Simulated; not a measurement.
# Sc2Zn2Si2, r2SCAN: a self-consistent calculation at fixed positions

Program: an electronic-structure code (development build), plane waves with its own PAW datasets. The cell is a known structure type with other elements put in, at an estimated volume, with no exact symmetry. It was generated, and needn't be a real material.

## Input

Lengths are in Å, energies in eV and positions fractional. Keys for the starting density, mixing and convergence are left out.

```yaml
crystal:
  lattice:
    - [2.26013355, 3.82586676, 0.04151515]
    - [-2.22018995, 3.80280617, 0.06098289]
    - [-0.03130616, 0.09516211, 7.11493502]
  atoms:
    - { symbol: Sc, position: [0.027576, 0.029084, 0.227738] }
    - { symbol: Sc, position: [0.970517, 0.024203, 0.785547] }
    - { symbol: Zn, position: [0.292758, 0.347747, 0.056238] }
    - { symbol: Zn, position: [0.635841, 0.61919, 0.588089] }
    - { symbol: Si, position: [0.264257, 0.398333, 0.520536] }
    - { symbol: Si, position: [0.686364, 0.62578, 0.98107] }
kpoints:
  mp_grid: { grid: [5, 5, 3], shift: [0.0, 0.5, 0.5] }
magnetization:
  spin_polarized: false
scf:
  occupations: { method: fermi_dirac }
  lower_state_search: "off"
hamiltonian:
  pseudopotentials: { kind: paw }
  xc: r2scan
basis:
  ecutwfc: 500
```

## Result

- Free energy: -12211.8661 eV per cell, -2035.3110 eV per atom (its zero depends on the PAW datasets)
- Energy extrapolated to zero smearing: -12211.8157 eV per cell
- Valence electrons: 54
- k-points at the start of the run: 38
- Spin: not polarised

Electrons near each atom are the smooth valence density's integral over a sphere (radii in Å: Sc 1.40, Zn 1.40, Si 1.40). The spheres may overlap, only waves up to 11 Å⁻¹ are summed, and the values aren't ionic charges.

| Atom | Electrons |
|---|---|
| Sc 1 | 9.40 |
| Sc 2 | 9.47 |
| Zn 3 | 11.41 |
| Zn 4 | 11.38 |
| Si 5 | 3.16 |
| Si 6 | 3.30 |

Long-wave Fourier components of the smooth valence density, as its integral over the cell times exp(-iG·r), in electrons:

| h k l | d, Å | Re | Im |
|---|---|---|---|
| 0 0 1 | 7.113 | 4.51 | 2.65 |
| 1 0 0 | 3.881 | 5.23 | -2.09 |
| 0 1 0 | 3.845 | -0.45 | -3.64 |
| 1 1 0 | 3.813 | 6.50 | -4.70 |
| 0 0 2 | 3.556 | 1.01 | -13.2 |
| 1 0 1 | 3.415 | -4.14 | -13.4 |
| 0 1 1 | 3.413 | -2.60 | -12.7 |
| 1 1 1 | 3.399 | 2.08 | 13.3 |
| 1 0 -1 | 3.398 | 13.9 | -8.51 |
| 0 1 -1 | 3.353 | 9.32 | -8.65 |
| 1 1 -1 | 3.324 | -6.93 | 9.17 |
| 0 1 2 | 2.639 | -16.6 | 8.25 |
| 1 1 2 | 2.636 | -17.8 | 7.12 |
| 1 0 2 | 2.630 | -14.9 | 3.60 |

This state isn't known to be the ground state.
